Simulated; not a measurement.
# Se4SnCdCu2, revPBE0: a self-consistent calculation at fixed positions

Program: an electronic-structure code (development build), plane waves with its own PAW datasets. The cell is strained, with displaced atoms. It was generated, and needn't be a real material.

## Input

Lengths are in Å, energies in eV and positions fractional. Keys for the starting density, mixing and convergence are left out.

```yaml
crystal:
  lattice:
    - [0.019339, 5.608731, 0.056091]
    - [5.750377, 0.019339, 0.118855]
    - [2.768688, 2.759211, -5.536902]
  atoms:
    - { symbol: Se, position: [0.407908, 0.40874, 0.714077] }
    - { symbol: Se, position: [0.596, 0.130603, 0.285612] }
    - { symbol: Se, position: [0.860428, 0.860164, 0.727818] }
    - { symbol: Se, position: [0.128422, 0.598629, 0.275854] }
    - { symbol: Sn, position: [0.502921, 0.487151, 0.998594] }
    - { symbol: Cd, position: [0.006794, 0.999143, 0.991923] }
    - { symbol: Cu, position: [0.752889, 0.249228, 0.499633] }
    - { symbol: Cu, position: [0.256513, 0.75056, 0.494097] }
kpoints:
  mp_grid: { grid: [2, 2, 2], shift: [0, 0, 0] }
magnetization:
  spin_polarized: false
scf:
  occupations: { method: fermi_dirac }
hamiltonian:
  pseudopotentials: { kind: paw }
  xc: revpbe0
basis:
  ecutwfc: 420
```

## Result

The hybrid ran on the mesh above. Its free energy and density were then corrected to a 4×4×3 mesh, by adding the change that a revPBE run showed between the two meshes.

- Free energy: -49446.0666 eV per cell, -6180.7583 eV per atom (its zero depends on the PAW datasets)
- Valence electrons: 136
- k-points at the start of the run: 8
- Spin: not polarised

Electrons near each atom are the smooth valence density's integral over a sphere (radii in Å: Se 1.40, Sn 1.40, Cd 1.40, Cu 1.40). The spheres may overlap, only waves up to 11 Å⁻¹ are summed, and the values aren't ionic charges.

| Atom | Electrons |
|---|---|
| Se 1 | 15.29 |
| Se 2 | 15.27 |
| Se 3 | 15.24 |
| Se 4 | 15.24 |
| Sn 5 | 12.49 |
| Cd 6 | 18.69 |
| Cu 7 | 18.80 |
| Cu 8 | 18.75 |

Long-wave Fourier components of the smooth valence density, as its integral over the cell times exp(-iG·r), in electrons:

| h k l | d, Å | Re | Im |
|---|---|---|---|
| 0 0 1 | 5.620 | -16.4 | 0.33 |
| 0 1 0 | 5.204 | 1.49 | 0.28 |
| 1 0 0 | 5.058 | 1.00 | 0.41 |
| 0 1 1 | 5.033 | 2.37 | 0.47 |
| 1 0 1 | 4.979 | 2.73 | -0.52 |
| 1 1 1 | 4.026 | -6.15 | -1.60 |
| 1 -1 0 | 4.001 | -6.53 | -1.07 |
| 1 1 0 | 3.341 | 52.9 | 44.3 |
| 1 -1 1 | 3.282 | 53.1 | 44.0 |
| 1 -1 -1 | 3.237 | 53.3 | -48.1 |
| 1 1 2 | 3.208 | 52.7 | -41.7 |
| 0 1 -1 | 3.199 | 10.1 | 0.26 |
| 1 0 -1 | 3.144 | 12.6 | -0.32 |
| 1 0 2 | 3.088 | 8.22 | 0.59 |

This state isn't known to be the ground state.
